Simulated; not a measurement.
# Ga16N15, r2SCAN: a self-consistent calculation at fixed positions

Program: an electronic-structure code (development build), plane waves with its own PAW datasets. The cell is a crystal's, with a point defect. It was generated, and needn't be a real material.

## Input

Lengths are in Å, energies in eV and positions fractional. Keys for the starting density, mixing and convergence are left out.

```yaml
crystal:
  lattice:
    - [6.45047518, 0.0, 0.0]
    - [-3.22523759, 5.58627537, 0.0]
    - [0.0, 0.0, 10.41751741]
  atoms:
    - { symbol: Ga, position: [0.166666667, 0.833333333, 0.0] }
    - { symbol: Ga, position: [0.166666667, 0.833333333, 0.5] }
    - { symbol: Ga, position: [0.166666667, 0.333333333, 0.0], spin: 0.25 }
    - { symbol: Ga, position: [0.166666667, 0.333333333, 0.5] }
    - { symbol: Ga, position: [0.666666667, 0.833333333, 0.0], spin: 0.25 }
    - { symbol: Ga, position: [0.666666667, 0.833333333, 0.5] }
    - { symbol: Ga, position: [0.666666667, 0.333333333, 0.0], spin: 0.25 }
    - { symbol: Ga, position: [0.666666667, 0.333333333, 0.5] }
    - { symbol: Ga, position: [0.333333333, 0.666666667, 0.25] }
    - { symbol: Ga, position: [0.333333333, 0.666666667, 0.75] }
    - { symbol: Ga, position: [0.333333333, 0.166666667, 0.25] }
    - { symbol: Ga, position: [0.333333333, 0.166666667, 0.75] }
    - { symbol: Ga, position: [0.833333333, 0.666666667, 0.25] }
    - { symbol: Ga, position: [0.833333333, 0.666666667, 0.75] }
    - { symbol: Ga, position: [0.833333333, 0.166666667, 0.25] }
    - { symbol: Ga, position: [0.833333333, 0.166666667, 0.75], spin: 0.25 }
    - { symbol: "N", position: [0.166666667, 0.833333333, 0.1895] }
    - { symbol: "N", position: [0.166666667, 0.833333333, 0.6895] }
    - { symbol: "N", position: [0.166666667, 0.333333333, 0.1895] }
    - { symbol: "N", position: [0.166666667, 0.333333333, 0.6895] }
    - { symbol: "N", position: [0.666666667, 0.833333333, 0.1895] }
    - { symbol: "N", position: [0.666666667, 0.833333333, 0.6895] }
    - { symbol: "N", position: [0.666666667, 0.333333333, 0.1895] }
    - { symbol: "N", position: [0.666666667, 0.333333333, 0.6895] }
    - { symbol: "N", position: [0.333333333, 0.666666667, 0.4395] }
    - { symbol: "N", position: [0.333333333, 0.666666667, 0.9395] }
    - { symbol: "N", position: [0.333333333, 0.166666667, 0.4395] }
    - { symbol: "N", position: [0.333333333, 0.166666667, 0.9395] }
    - { symbol: "N", position: [0.833333333, 0.666666667, 0.4395] }
    - { symbol: "N", position: [0.833333333, 0.666666667, 0.9395] }
    - { symbol: "N", position: [0.833333333, 0.166666667, 0.4395] }
kpoints:
  mp_grid: { grid: [3, 3, 2], shift: [0.0, 0.0, 0.5] }
magnetization:
  spin_polarized: true
scf:
  occupations: { method: fermi_dirac }
hamiltonian:
  pseudopotentials: { kind: paw }
  xc: r2scan
basis:
  ecutwfc: 500
```

## Result

- Free energy: -66433.0011 eV per cell, -2143.0000 eV per atom (its zero depends on the PAW datasets)
- Energy extrapolated to zero smearing: -66432.9536 eV per cell
- Valence electrons: 283
- k-points at the start of the run: 4
- Spin: collinear

Electrons near each atom are the smooth valence density's integral over a sphere (radii in Å: Ga 1.40, N 1.02). The spheres may overlap, only waves up to 11 Å⁻¹ are summed, and the values aren't ionic charges. The spin moments are the program's own, from other spheres that don't overlap.

| Atom | Electrons | Spin moment, μB |
|---|---|---|
| Ga 1 | 12.82 | 0.00 |
| Ga 2 | 12.83 | 0.00 |
| Ga 3 | 12.55 | 0.03 |
| Ga 4 | 12.82 | 0.00 |
| Ga 5 | 12.55 | 0.03 |
| Ga 6 | 12.82 | 0.00 |
| Ga 7 | 12.55 | 0.03 |
| Ga 8 | 12.82 | 0.00 |
| Ga 9 | 12.82 | 0.00 |
| Ga 10 | 12.82 | 0.00 |
| Ga 11 | 12.82 | 0.00 |
| Ga 12 | 12.82 | 0.00 |
| Ga 13 | 12.82 | 0.00 |
| Ga 14 | 12.82 | 0.00 |
| Ga 15 | 12.82 | 0.00 |
| Ga 16 | 12.52 | 0.00 |
| N 17 | 5.01 | 0.00 |
| N 18 | 5.01 | 0.00 |
| N 19 | 5.00 | 0.01 |
| N 20 | 5.00 | 0.01 |
| N 21 | 5.00 | 0.01 |
| N 22 | 5.00 | 0.01 |
| N 23 | 5.00 | 0.01 |
| N 24 | 5.00 | 0.01 |
| N 25 | 5.00 | 0.00 |
| N 26 | 4.99 | 0.02 |
| N 27 | 5.00 | 0.00 |
| N 28 | 4.99 | 0.02 |
| N 29 | 5.00 | 0.00 |
| N 30 | 4.99 | 0.02 |
| N 31 | 5.01 | 0.00 |

Long-wave Fourier components of the smooth valence density, as its integral over the cell times exp(-iG·r), in electrons:

| h k l | d, Å | Re | Im |
|---|---|---|---|
| 0 0 1 | 10.418 | -4.49 | -1.80 |
| 0 1 0 | 5.586 | -2.22 | 3.89 |
| 1 0 0 | 5.586 | -2.22 | -3.89 |
| 1 -1 0 | 5.586 | 2.22 | -3.89 |
| 0 0 2 | 5.209 | -3.15 | -2.99 |
| 0 1 1 | 4.923 | -3.39 | 2.67 |
| 0 1 -1 | 4.923 | -0.60 | 4.28 |
| 1 0 1 | 4.923 | -0.60 | -4.28 |
| 1 0 -1 | 4.923 | -3.39 | -2.67 |
| 1 -1 1 | 4.923 | 3.39 | -2.67 |
| 1 -1 -1 | 4.923 | 0.60 | -4.28 |
| 0 1 2 | 3.810 | -3.74 | 1.08 |
| 0 1 -2 | 3.810 | 0.92 | 3.82 |
| 1 0 2 | 3.810 | 0.92 | -3.82 |

This state isn't known to be the ground state.
